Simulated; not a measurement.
# W4O4F4, PBEsol with on-site exact exchange: a self-consistent calculation at fixed positions

Program: an electronic-structure code (development build), plane waves with its own PAW datasets. The cell is a known structure type with other elements put in, at an estimated volume. It was generated, and needn't be a real material.

## Input

Lengths are in Å, energies in eV and positions fractional. Keys for the starting density, mixing and convergence are left out.

```yaml
crystal:
  lattice:
    - [3.33352677, 0.0, 0.0]
    - [0.0, 3.33352677, 0.0]
    - [0.0, 0.0, 11.07143524]
  atoms:
    - { symbol: W, position: [0.0, 0.5, 0.104], spin: 1.0 }
    - { symbol: W, position: [0.0, 0.5, 0.604], spin: -1.0 }
    - { symbol: W, position: [0.5, 0.0, 0.396], spin: 1.0 }
    - { symbol: W, position: [0.5, 0.0, 0.896], spin: -1.0 }
    - { symbol: O, position: [0.0, 0.0, 0.0] }
    - { symbol: O, position: [0.0, 0.0, 0.5] }
    - { symbol: O, position: [0.5, 0.5, 0.0] }
    - { symbol: O, position: [0.5, 0.5, 0.5] }
    - { symbol: F, position: [0.0, 0.5, 0.325] }
    - { symbol: F, position: [0.0, 0.5, 0.825] }
    - { symbol: F, position: [0.5, 0.0, 0.175] }
    - { symbol: F, position: [0.5, 0.0, 0.675] }
kpoints:
  mp_grid: { grid: [5, 5, 2], shift: [0.0, 0.0, 0.0] }
magnetization:
  spin_polarized: true
scf:
  occupations: { method: fermi_dirac }
hamiltonian:
  pseudopotentials: { kind: paw }
  xc: pbesol
  hubbard:
    projectors: all-electron-ortho-atomic
    sites: [{ species: W, l: d, exx: { coeff: 0.3 } }]
basis:
  ecutwfc: 420
```

## Result

- Free energy: -46439.1909 eV per cell, -3869.9326 eV per atom (its zero depends on the PAW datasets)
- Energy extrapolated to zero smearing: -46439.1036 eV per cell
- Valence electrons: 108
- k-points at the start of the run: 26 (the crystal's symmetry wasn't imposed)
- Spin: collinear
- Total spin moment of the cell: about 0.0 μB

Electrons near each atom are the smooth valence density's integral over a sphere (radii in Å: W 1.40, O 0.95, F 0.96). The spheres may overlap, only waves up to 11 Å⁻¹ are summed, and the values aren't ionic charges. The spin moments are the program's own, from other spheres that don't overlap.

| Atom | Electrons | Spin moment, μB |
|---|---|---|
| W 1 | 12.65 | 1.32 |
| W 2 | 12.65 | -1.32 |
| W 3 | 12.65 | -1.32 |
| W 4 | 12.65 | 1.32 |
| O 5 | 5.96 | -0.01 |
| O 6 | 5.96 | 0.01 |
| O 7 | 5.96 | -0.01 |
| O 8 | 5.96 | 0.01 |
| F 9 | 6.71 | -0.06 |
| F 10 | 6.71 | 0.06 |
| F 11 | 6.71 | 0.06 |
| F 12 | 6.71 | -0.06 |

Long-wave Fourier components of the smooth valence density, as its integral over the cell times exp(-iG·r), in electrons:

| h k l | d, Å | Re | Im |
|---|---|---|---|
| 0 0 2 | 5.536 | 18.5 | 0.00 |
| 0 1 2 | 2.856 | 0.00 | 9.45 |
| 0 1 -2 | 2.856 | 0.00 | -9.45 |
| 1 0 2 | 2.856 | 0.00 | -9.45 |
| 1 0 -2 | 2.856 | 0.00 | 9.45 |
| 0 0 4 | 2.768 | -12.2 | 0.00 |
| 1 1 0 | 2.357 | -25.3 | 0.00 |
| 1 -1 0 | 2.357 | -25.3 | 0.00 |
| 1 1 2 | 2.169 | 18.7 | 0.00 |
| 1 1 -2 | 2.169 | 18.7 | 0.00 |
| 1 -1 2 | 2.169 | 18.7 | 0.00 |
| 1 -1 -2 | 2.169 | 18.7 | 0.00 |
| 0 1 4 | 2.130 | 0.00 | 25.4 |
| 0 1 -4 | 2.130 | 0.00 | -25.4 |

This state isn't known to be the ground state.
